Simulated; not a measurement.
# Mg2K2Pt2, PBE0: a self-consistent calculation at fixed positions

Program: an electronic-structure code (development build), plane waves with its own PAW datasets. The cell is a known structure type with other elements put in, at an estimated volume. It was generated, and needn't be a real material.

## Input

Lengths are in Å, energies in eV and positions fractional. Keys for the starting density, mixing and convergence are left out.

```yaml
crystal:
  lattice:
    - [4.496524, 0.0, 0.0]
    - [0.0, 4.496524, 0.0]
    - [0.0, 0.0, 7.664274]
  atoms:
    - { symbol: Mg, position: [0.0, 0.0, 0.0] }
    - { symbol: Mg, position: [0.5, 0.5, 0.0] }
    - { symbol: K, position: [0.5, 0.0, 0.6456] }
    - { symbol: K, position: [0.0, 0.5, 0.3544] }
    - { symbol: Pt, position: [0.5, 0.0, 0.2001] }
    - { symbol: Pt, position: [0.0, 0.5, 0.7999] }
kpoints:
  mp_grid: { grid: [3, 3, 1], shift: [0, 0, 0] }
magnetization:
  spin_polarized: false
scf:
  occupations: { method: fermi_dirac, width: 0.1357 }
hamiltonian:
  pseudopotentials: { kind: paw }
  xc: pbe0
basis:
  ecutwfc: 420
```

## Result

The hybrid ran on the mesh above. Its free energy and density were then corrected to a 4×4×3 mesh, by adding the change that a PBE run showed between the two meshes.

- Free energy: -31972.9421 eV per cell, -5328.8237 eV per atom (its zero depends on the PAW datasets)
- Valence electrons: 74
- k-points at the start of the run: 3
- Spin: not polarised

Electrons near each atom are the smooth valence density's integral over a sphere (radii in Å: Mg 1.40, K 1.40, Pt 1.40). The spheres may overlap, only waves up to 11 Å⁻¹ are summed, and the values aren't ionic charges.

| Atom | Electrons |
|---|---|
| Mg 1 | 9.05 |
| Mg 2 | 9.05 |
| K 3 | 7.87 |
| K 4 | 7.87 |
| Pt 5 | 16.99 |
| Pt 6 | 16.99 |

Long-wave Fourier components of the smooth valence density, as its integral over the cell times exp(-iG·r), in electrons:

| h k l | d, Å | Re | Im |
|---|---|---|---|
| 0 0 1 | 7.664 | 19.2 | 0.00 |
| 0 1 1 | 3.878 | 0.00 | -15.6 |
| 0 1 -1 | 3.878 | 0.00 | 15.6 |
| 1 0 1 | 3.878 | 0.00 | 15.6 |
| 1 0 -1 | 3.878 | 0.00 | -15.6 |
| 0 0 2 | 3.832 | -9.01 | 0.00 |
| 1 1 0 | 3.179 | -19.1 | 0.00 |
| 1 -1 0 | 3.179 | -19.1 | 0.00 |
| 1 1 1 | 2.937 | 13.5 | 0.00 |
| 1 1 -1 | 2.937 | 13.5 | 0.00 |
| 1 -1 1 | 2.937 | 13.5 | 0.00 |
| 1 -1 -1 | 2.937 | 13.5 | 0.00 |
| 0 1 2 | 2.917 | 0.00 | -22.1 |
| 0 1 -2 | 2.917 | 0.00 | 22.1 |

This state isn't known to be the ground state.
